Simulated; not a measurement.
# Mo2K4O8, PBE: a self-consistent calculation at fixed positions

Program: an electronic-structure code (development build), plane waves with its own PAW datasets. The cell is disordered. It was generated, and needn't be a real material.

## Input

Lengths are in Å, energies in eV and positions fractional. Keys for the starting density, mixing and convergence are left out.

```yaml
crystal:
  lattice:
    - [7.668061, -1.504909, 0.303097]
    - [0.764862, 6.29314, 1.031165]
    - [0.496313, -0.024325, 5.469548]
  atoms:
    - { symbol: Mo, position: [0.613915, 0.842049, 0.028142] }
    - { symbol: Mo, position: [0.491593, 0.900417, 0.540878] }
    - { symbol: K, position: [0.156126, 0.603996, 0.859755] }
    - { symbol: K, position: [0.871803, 0.651097, 0.40908] }
    - { symbol: K, position: [0.863573, 0.188061, 0.163045] }
    - { symbol: K, position: [0.145835, 0.141322, 0.611641] }
    - { symbol: O, position: [0.537164, 0.293152, 0.212151] }
    - { symbol: O, position: [0.110446, 0.930104, 0.103005] }
    - { symbol: O, position: [0.225891, 0.767372, 0.37806] }
    - { symbol: O, position: [0.776805, 0.97347, 0.631993] }
    - { symbol: O, position: [0.529338, 0.539732, 0.520409] }
    - { symbol: O, position: [0.732178, 0.533836, 0.955689] }
    - { symbol: O, position: [0.384502, 0.570582, 0.282595] }
    - { symbol: O, position: [0.327317, 0.864849, 0.067851] }
kpoints:
  mp_grid: { grid: [3, 3, 4], shift: [0.5, 0.0, 0.0] }
magnetization:
  spin_polarized: false
scf:
  occupations: { method: fermi_dirac }
  lower_state_search: "off"
hamiltonian:
  pseudopotentials: { kind: paw }
  xc: pbe
basis:
  ecutwfc: 420
```

## Result

- Free energy: -20580.0774 eV per cell, -1470.0055 eV per atom (its zero depends on the PAW datasets)
- Energy extrapolated to zero smearing: -20579.8633 eV per cell
- Valence electrons: 112
- k-points at the start of the run: 19
- Spin: not polarised

Electrons near each atom are the smooth valence density's integral over a sphere (radii in Å: Mo 1.40, K 1.40, O 0.95). The spheres may overlap, only waves up to 11 Å⁻¹ are summed, and the values aren't ionic charges.

| Atom | Electrons |
|---|---|
| Mo 1 | 12.14 |
| Mo 2 | 12.10 |
| K 3 | 7.88 |
| K 4 | 7.89 |
| K 5 | 7.91 |
| K 6 | 7.83 |
| O 7 | 5.24 |
| O 8 | 5.42 |
| O 9 | 5.38 |
| O 10 | 5.45 |
| O 11 | 5.30 |
| O 12 | 5.36 |
| O 13 | 5.27 |
| O 14 | 5.39 |

Long-wave Fourier components of the smooth valence density, as its integral over the cell times exp(-iG·r), in electrons:

| h k l | d, Å | Re | Im |
|---|---|---|---|
| 1 0 0 | 7.725 | -14.8 | 2.20 |
| 0 1 0 | 6.308 | 11.0 | 27.6 |
| 0 0 1 | 5.361 | -1.14 | -12.8 |
| 1 -1 0 | 5.114 | -5.92 | 10.1 |
| 1 0 1 | 4.728 | 4.82 | 9.35 |
| 1 1 0 | 4.686 | 4.75 | -12.4 |
| 0 1 1 | 4.496 | -0.51 | 3.15 |
| 1 0 -1 | 4.139 | 3.53 | -0.18 |
| 1 1 1 | 3.982 | 4.33 | -17.3 |
| 2 0 0 | 3.863 | -1.05 | -8.69 |
| 1 -1 -1 | 3.796 | 0.74 | -4.02 |
| 0 1 -1 | 3.770 | -1.08 | -2.12 |
| 1 -1 1 | 3.612 | -12.0 | 2.22 |
| 2 -1 0 | 3.433 | -1.86 | -1.62 |

This state isn't known to be the ground state.
